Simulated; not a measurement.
# Mo, PBE: a self-consistent calculation at fixed positions

Program: an electronic-structure code (development build), plane waves with its own PAW datasets. The cell is a known structure type with other elements put in, then strained and with its atoms displaced. It was generated, and needn't be a real material.

## Input

Lengths are in Å, energies in eV and positions fractional. Keys for the starting density, mixing and convergence are left out.

```yaml
crystal:
  lattice:
    - [-1.532223, 1.565733, 1.56878]
    - [1.545932, -1.59409, 1.610846]
    - [1.565492, 1.627358, -1.597137]
  atoms:
    - { symbol: Mo, position: [0.956522, 0.950858, 0.918042] }
kpoints:
  mp_grid: { grid: [8, 8, 8], shift: [0.0, 0.0, 0.5] }
magnetization:
  spin_polarized: false
scf:
  occupations: { method: fermi_dirac }
  lower_state_search: "off"
hamiltonian:
  pseudopotentials: { kind: paw }
  xc: pbe
basis:
  ecutwfc: 420
```

## Result

- Free energy: -4956.0246 eV per cell, -4956.0246 eV per atom (its zero depends on the PAW datasets)
- Energy extrapolated to zero smearing: -4956.0151 eV per cell
- Valence electrons: 14
- k-points at the start of the run: 256
- Spin: not polarised

Electrons near each atom are the smooth valence density's integral over a sphere (radii in Å: Mo 1.40). The spheres may overlap, only waves up to 11 Å⁻¹ are summed, and the values aren't ionic charges.

| Atom | Electrons |
|---|---|
| Mo 1 | 12.83 |

Long-wave Fourier components of the smooth valence density, as its integral over the cell times exp(-iG·r), in electrons:

| h k l | d, Å | Re | Im |
|---|---|---|---|
| 0 1 -1 | 2.273 | 5.25 | -1.10 |
| 0 0 1 | 2.252 | 4.60 | 2.60 |
| 0 1 0 | 2.233 | 4.96 | 1.58 |
| 1 0 0 | 2.233 | 5.01 | 1.40 |
| 1 0 -1 | 2.213 | 4.98 | -1.23 |
| 1 -1 0 | 2.205 | 5.08 | -0.18 |
| 1 -1 1 | 1.596 | 2.30 | 1.20 |
| 1 1 -1 | 1.590 | 2.56 | 0.17 |
| 1 -1 -1 | 1.555 | 2.06 | -1.26 |
| 0 1 -2 | 1.312 | 1.06 | -0.94 |
| 1 1 -2 | 1.302 | 1.23 | -0.59 |
| 0 2 -1 | 1.301 | 1.36 | 0.14 |
| 1 0 1 | 1.300 | 0.96 | 0.96 |
| 1 -2 1 | 1.297 | 1.32 | 0.23 |

This state isn't known to be the ground state.
